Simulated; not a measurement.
# Ge8Pd8, r2SCAN: a self-consistent calculation at fixed positions

Program: an electronic-structure code (development build), plane waves with its own PAW datasets. The cell is a known structure type with other elements put in, at an estimated volume. It was generated, and needn't be a real material.

## Input

Lengths are in Å, energies in eV and positions fractional. Keys for the starting density, mixing and convergence are left out.

```yaml
crystal:
  lattice:
    - [5.387933, 0.0, 0.0]
    - [0.0, 6.92673, 0.0]
    - [0.0, 0.0, 7.195618]
  atoms:
    - { symbol: Ge, position: [0.13827, 0.07273, 0.10086] }
    - { symbol: Ge, position: [0.36173, 0.92727, 0.60086] }
    - { symbol: Ge, position: [0.63827, 0.42727, 0.89914] }
    - { symbol: Ge, position: [0.86173, 0.57273, 0.39914] }
    - { symbol: Ge, position: [0.86173, 0.92727, 0.89914] }
    - { symbol: Ge, position: [0.63827, 0.07273, 0.39914] }
    - { symbol: Ge, position: [0.36173, 0.57273, 0.10086] }
    - { symbol: Ge, position: [0.13827, 0.42727, 0.60086] }
    - { symbol: Pd, position: [0.54016, 0.61934, 0.63509] }
    - { symbol: Pd, position: [0.95984, 0.38066, 0.13509] }
    - { symbol: Pd, position: [0.04016, 0.88066, 0.36491] }
    - { symbol: Pd, position: [0.45984, 0.11934, 0.86491] }
    - { symbol: Pd, position: [0.45984, 0.38066, 0.36491] }
    - { symbol: Pd, position: [0.04016, 0.61934, 0.86491] }
    - { symbol: Pd, position: [0.95984, 0.11934, 0.63509] }
    - { symbol: Pd, position: [0.54016, 0.88066, 0.13509] }
kpoints:
  mp_grid: { grid: [4, 3, 3], shift: [0.0, 0.0, 0.0] }
magnetization:
  spin_polarized: false
scf:
  occupations: { method: tetrahedron }
  lower_state_search: "off"
hamiltonian:
  pseudopotentials: { kind: paw }
  xc: r2scan
basis:
  ecutwfc: 500
```

## Result

- Free energy: -90307.2596 eV per cell, -5644.2037 eV per atom (its zero depends on the PAW datasets)
- Valence electrons: 256
- k-points at the start of the run: 12
- Spin: not polarised

Electrons near each atom are the smooth valence density's integral over a sphere (radii in Å: Ge 1.40, Pd 1.40). The spheres may overlap, only waves up to 11 Å⁻¹ are summed, and the values aren't ionic charges.

| Atom | Electrons |
|---|---|
| Ge 1 | 13.35 |
| Ge 2 | 13.35 |
| Ge 3 | 13.35 |
| Ge 4 | 13.35 |
| Ge 5 | 13.35 |
| Ge 6 | 13.35 |
| Ge 7 | 13.35 |
| Ge 8 | 13.35 |
| Pd 9 | 17.58 |
| Pd 10 | 17.58 |
| Pd 11 | 17.58 |
| Pd 12 | 17.58 |
| Pd 13 | 17.58 |
| Pd 14 | 17.58 |
| Pd 15 | 17.58 |
| Pd 16 | 17.58 |

Long-wave Fourier components of the smooth valence density, as its integral over the cell times exp(-iG·r), in electrons:

| h k l | d, Å | Re | Im |
|---|---|---|---|
| 1 1 1 | 3.661 | -10.0 | 0.00 |
| 1 1 -1 | 3.661 | -10.0 | 0.00 |
| 1 -1 1 | 3.661 | -10.0 | 0.00 |
| 1 -1 -1 | 3.661 | -10.0 | 0.00 |
| 0 0 2 | 3.598 | 12.1 | 0.00 |
| 0 2 0 | 3.463 | 58.2 | 0.00 |
| 0 2 1 | 3.121 | 35.0 | 0.00 |
| 0 2 -1 | 3.121 | -35.0 | 0.00 |
| 1 0 2 | 2.992 | -33.1 | 0.00 |
| 1 0 -2 | 2.992 | 33.1 | 0.00 |
| 1 1 2 | 2.747 | -76.6 | 0.00 |
| 1 1 -2 | 2.747 | 76.6 | 0.00 |
| 1 -1 2 | 2.747 | 76.6 | 0.00 |
| 1 -1 -2 | 2.747 | -76.6 | 0.00 |

This state isn't known to be the ground state.
